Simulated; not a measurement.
# SiF4, HSE06: a self-consistent calculation at fixed positions

Program: an electronic-structure code (development build), plane waves with its own PAW datasets. The cell matches entry 1010134 of the Crystallography Open Database, at 1.025 times its volume per atom.

## Input

Lengths are in Å, energies in eV and positions fractional. Keys for the starting density, mixing and convergence are left out.

```yaml
crystal:
  lattice:
    - [-2.727309, 2.727309, 2.727309]
    - [2.727309, -2.727309, 2.727309]
    - [2.727309, 2.727309, -2.727309]
  atoms:
    - { symbol: Si, position: [0.0, 0.0, 0.0] }
    - { symbol: F, position: [0.344, 0.344, 0.344] }
    - { symbol: F, position: [0.656, 0.0, 0.0] }
    - { symbol: F, position: [0.0, 0.0, 0.656] }
    - { symbol: F, position: [0.0, 0.656, 0.0] }
kpoints:
  mp_grid: { grid: [3, 3, 3], shift: [0, 0, 0] }
magnetization:
  spin_polarized: false
scf:
  occupations: { method: fermi_dirac, width: 0.1462 }
hamiltonian:
  pseudopotentials: { kind: paw }
  xc: hse06
basis:
  ecutwfc: 420
```

## Result

The hybrid ran on the mesh above. Its free energy and density were then corrected to a 5×5×5 mesh, by adding the change that a PBE run showed between the two meshes.

- Free energy: -3873.5121 eV per cell, -774.7024 eV per atom (its zero depends on the PAW datasets)
- Valence electrons: 32
- k-points at the start of the run: 4
- Spin: not polarised

Electrons near each atom are the smooth valence density's integral over a sphere (radii in Å: Si 1.40, F 0.96). The spheres may overlap, only waves up to 11 Å⁻¹ are summed, and the values aren't ionic charges.

| Atom | Electrons |
|---|---|
| Si 1 | 7.23 |
| F 2 | 6.80 |
| F 3 | 6.80 |
| F 4 | 6.80 |
| F 5 | 6.80 |

Long-wave Fourier components of the smooth valence density, as its integral over the cell times exp(-iG·r), in electrons:

| h k l | d, Å | Re | Im |
|---|---|---|---|
| 1 0 -1 | 3.857 | 6.77 | 0.00 |
| 1 -1 0 | 3.857 | 6.77 | 0.00 |
| 0 0 1 | 3.857 | 6.77 | 0.00 |
| 0 1 0 | 3.857 | 6.77 | 0.00 |
| 0 1 -1 | 3.857 | 6.77 | 0.00 |
| 1 0 0 | 3.857 | 6.77 | 0.00 |
| 1 -1 -1 | 2.727 | -10.8 | 0.00 |
| 1 1 -1 | 2.727 | -10.8 | 0.00 |
| 1 -1 1 | 2.727 | -10.8 | 0.00 |
| 2 0 -1 | 2.227 | -1.96 | -11.6 |
| 2 -1 -1 | 2.227 | -1.96 | -11.6 |
| 0 1 1 | 2.227 | -1.96 | 11.6 |
| 0 1 -2 | 2.227 | -1.96 | 11.6 |
| 0 2 -1 | 2.227 | -1.96 | -11.6 |

This state isn't known to be the ground state.
